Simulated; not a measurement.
# MgSnNi2, PBE: a self-consistent calculation at fixed positions

Program: an electronic-structure code (development build), plane waves with its own PAW datasets. The cell is disordered. It was generated, and needn't be a real material.

## Input

Lengths are in Å, energies in eV and positions fractional. Keys for the starting density, mixing and convergence are left out.

```yaml
crystal:
  lattice:
    - [3.624567, -0.336073, -0.003944]
    - [0.15693, 3.919163, 0.2901]
    - [0.281044, 0.407469, 4.320832]
  atoms:
    - { symbol: Mg, position: [0.567243, 0.622272, 0.682715] }
    - { symbol: Sn, position: [0.757741, 0.111454, 0.099124] }
    - { symbol: Ni, position: [0.21312, 0.594776, 0.203256] }
    - { symbol: Ni, position: [0.099038, 0.07389, 0.589242] }
kpoints:
  mp_grid: { grid: [5, 5, 4], shift: [0.5, 0.0, 0.5] }
magnetization:
  spin_polarized: false
scf:
  occupations: { method: fermi_dirac }
  lower_state_search: "off"
hamiltonian:
  pseudopotentials: { kind: paw }
  xc: pbe
basis:
  ecutwfc: 420
```

## Result

- Free energy: -19627.3414 eV per cell, -4906.8353 eV per atom (its zero depends on the PAW datasets)
- Energy extrapolated to zero smearing: -19627.3044 eV per cell
- Valence electrons: 60
- k-points at the start of the run: 50
- Spin: not polarised

Electrons near each atom are the smooth valence density's integral over a sphere (radii in Å: Mg 1.40, Sn 1.40, Ni 1.38). The spheres may overlap, only waves up to 11 Å⁻¹ are summed, and the values aren't ionic charges.

| Atom | Electrons |
|---|---|
| Mg 1 | 9.34 |
| Sn 2 | 12.51 |
| Ni 3 | 17.70 |
| Ni 4 | 17.73 |

Long-wave Fourier components of the smooth valence density, as its integral over the cell times exp(-iG·r), in electrons:

| h k l | d, Å | Re | Im |
|---|---|---|---|
| 0 0 1 | 4.277 | -3.60 | -5.22 |
| 0 1 0 | 3.869 | 2.82 | 0.89 |
| 1 0 0 | 3.628 | 8.85 | -10.4 |
| 0 1 1 | 3.153 | -3.50 | 10.2 |
| 1 0 1 | 2.859 | -11.7 | 4.84 |
| 1 -1 0 | 2.733 | 5.11 | 15.1 |
| 1 0 -1 | 2.683 | 1.03 | 10.6 |
| 0 1 -1 | 2.651 | -9.15 | -7.38 |
| 1 1 0 | 2.567 | 17.6 | -0.33 |
| 1 -1 -1 | 2.384 | -27.9 | -15.2 |
| 1 1 1 | 2.376 | 23.4 | 16.8 |
| 1 -1 1 | 2.230 | -8.06 | 28.1 |
| 0 0 2 | 2.139 | -6.50 | -25.9 |
| 1 1 -1 | 2.060 | -22.9 | 17.5 |

This state isn't known to be the ground state.
